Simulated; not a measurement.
# Te4Rh2, PBE: a self-consistent calculation at fixed positions

Program: an electronic-structure code (development build), plane waves with its own PAW datasets. The cell is a crystal's, with a point defect. It was generated, and needn't be a real material.

## Input

Lengths are in Å, energies in eV and positions fractional. Keys for the starting density, mixing and convergence are left out.

```yaml
crystal:
  lattice:
    - [5.946147, 3.155155, -0.071147]
    - [-2.128597, 3.408983, 0.048606]
    - [-0.082636, 0.029749, 5.558076]
  atoms:
    - { symbol: Te, position: [0.01632, 0.022398, 0.991917] }
    - { symbol: Rh, position: [0.503805, 0.506105, 0.005141] }
    - { symbol: Te, position: [0.170318, 0.5052, 0.243542] }
    - { symbol: Te, position: [0.659009, 0.971889, 0.268381] }
    - { symbol: Rh, position: [0.354311, 0.006994, 0.759189] }
    - { symbol: Te, position: [0.834159, 0.490609, 0.786603] }
kpoints:
  mp_grid: { grid: [3, 5, 3], shift: [0.5, 0.5, 0.5] }
magnetization:
  spin_polarized: false
scf:
  occupations: { method: fermi_dirac }
  lower_state_search: "off"
hamiltonian:
  pseudopotentials: { kind: paw }
  xc: pbe
basis:
  ecutwfc: 420
```

## Result

- Free energy: -40721.6702 eV per cell, -6786.9450 eV per atom (its zero depends on the PAW datasets)
- Energy extrapolated to zero smearing: -40721.5937 eV per cell
- Valence electrons: 98
- k-points at the start of the run: 23
- Spin: not polarised

Electrons near each atom are the smooth valence density's integral over a sphere (radii in Å: Te 1.40, Rh 1.40). The spheres may overlap, only waves up to 11 Å⁻¹ are summed, and the values aren't ionic charges.

| Atom | Electrons |
|---|---|
| Te 1 | 14.48 |
| Rh 2 | 16.39 |
| Te 3 | 14.27 |
| Te 4 | 14.09 |
| Rh 5 | 16.01 |
| Te 6 | 14.34 |

Long-wave Fourier components of the smooth valence density, as its integral over the cell times exp(-iG·r), in electrons:

| h k l | d, Å | Re | Im |
|---|---|---|---|
| 1 0 0 | 6.714 | -4.60 | -1.63 |
| 0 0 1 | 5.556 | 30.8 | 1.29 |
| 1 0 -1 | 4.322 | 0.11 | -0.23 |
| 1 0 1 | 4.240 | 0.44 | -1.31 |
| 0 1 0 | 4.008 | -0.42 | 0.05 |
| 1 -1 0 | 3.553 | 0.35 | 0.78 |
| 2 0 0 | 3.357 | 3.80 | -0.42 |
| 1 1 0 | 3.340 | -2.17 | -4.62 |
| 0 1 1 | 3.287 | -1.42 | 1.47 |
| 0 1 -1 | 3.216 | -7.77 | -3.99 |
| 1 -1 -1 | 3.036 | -14.5 | 0.28 |
| 1 -1 1 | 2.952 | 50.9 | -5.16 |
| 2 0 -1 | 2.898 | 51.7 | -0.97 |
| 1 1 1 | 2.875 | 48.6 | -5.95 |

This state isn't known to be the ground state.
